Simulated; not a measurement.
# WPb3F6, PBE: a self-consistent calculation at fixed positions

Program: an electronic-structure code (development build), plane waves with its own PAW datasets. The cell is a known structure type with other elements put in, then strained and with its atoms displaced. It was generated, and needn't be a real material.

## Input

Lengths are in Å, energies in eV and positions fractional. Keys for the starting density, mixing and convergence are left out.

```yaml
crystal:
  lattice:
    - [-0.036165, 4.623805, 4.5913]
    - [4.405199, 0.261324, 4.293811]
    - [4.362383, 4.283501, 0.30414]
  atoms:
    - { symbol: W, position: [0.990474, 0.006714, 0.003407] }
    - { symbol: Pb, position: [0.239208, 0.264336, 0.239397] }
    - { symbol: Pb, position: [0.752563, 0.756408, 0.752579] }
    - { symbol: Pb, position: [0.504024, 0.500499, 0.491601] }
    - { symbol: F, position: [0.805194, 0.19991, 0.196347] }
    - { symbol: F, position: [0.199077, 0.806172, 0.200546] }
    - { symbol: F, position: [0.201741, 0.813904, 0.787749] }
    - { symbol: F, position: [0.793367, 0.182739, 0.793379] }
    - { symbol: F, position: [0.203867, 0.175116, 0.837791] }
    - { symbol: F, position: [0.789545, 0.804507, 0.21123] }
kpoints:
  mp_grid: { grid: [4, 4, 4], shift: [0.5, 0.5, 0.5] }
magnetization:
  spin_polarized: false
scf:
  occupations: { method: fermi_dirac }
  lower_state_search: "off"
hamiltonian:
  pseudopotentials: { kind: paw }
  xc: pbe
basis:
  ecutwfc: 420
```

## Result

- Free energy: -50946.7660 eV per cell, -5094.6766 eV per atom (its zero depends on the PAW datasets)
- Energy extrapolated to zero smearing: -50946.6863 eV per cell
- Valence electrons: 98
- k-points at the start of the run: 32
- Spin: not polarised

Electrons near each atom are the smooth valence density's integral over a sphere (radii in Å: W 1.40, Pb 1.40, F 0.96). The spheres may overlap, only waves up to 11 Å⁻¹ are summed, and the values aren't ionic charges.

| Atom | Electrons |
|---|---|
| W 1 | 16.05 |
| Pb 2 | 11.91 |
| Pb 3 | 11.92 |
| Pb 4 | 11.90 |
| F 5 | 6.93 |
| F 6 | 6.88 |
| F 7 | 6.84 |
| F 8 | 6.86 |
| F 9 | 6.96 |
| F 10 | 6.91 |

Long-wave Fourier components of the smooth valence density, as its integral over the cell times exp(-iG·r), in electrons:

| h k l | d, Å | Re | Im |
|---|---|---|---|
| 1 0 0 | 5.266 | 11.9 | 0.98 |
| 1 1 1 | 5.209 | 8.56 | -0.41 |
| 0 1 0 | 4.795 | 13.4 | -0.05 |
| 0 0 1 | 4.733 | 12.7 | -1.22 |
| 0 1 1 | 4.401 | 14.5 | 0.20 |
| 1 0 1 | 4.291 | 13.9 | -2.07 |
| 1 1 0 | 4.259 | 14.7 | -0.23 |
| 2 1 1 | 3.258 | 23.7 | -0.35 |
| 1 -1 0 | 3.101 | 24.2 | 1.40 |
| 1 2 1 | 3.066 | 23.9 | 0.37 |
| 1 0 -1 | 3.055 | 23.6 | -0.80 |
| 1 1 2 | 3.045 | 21.9 | -3.04 |
| 0 1 -1 | 2.832 | 22.7 | -4.45 |
| 2 0 1 | 2.710 | -4.77 | -0.20 |

This state isn't known to be the ground state.
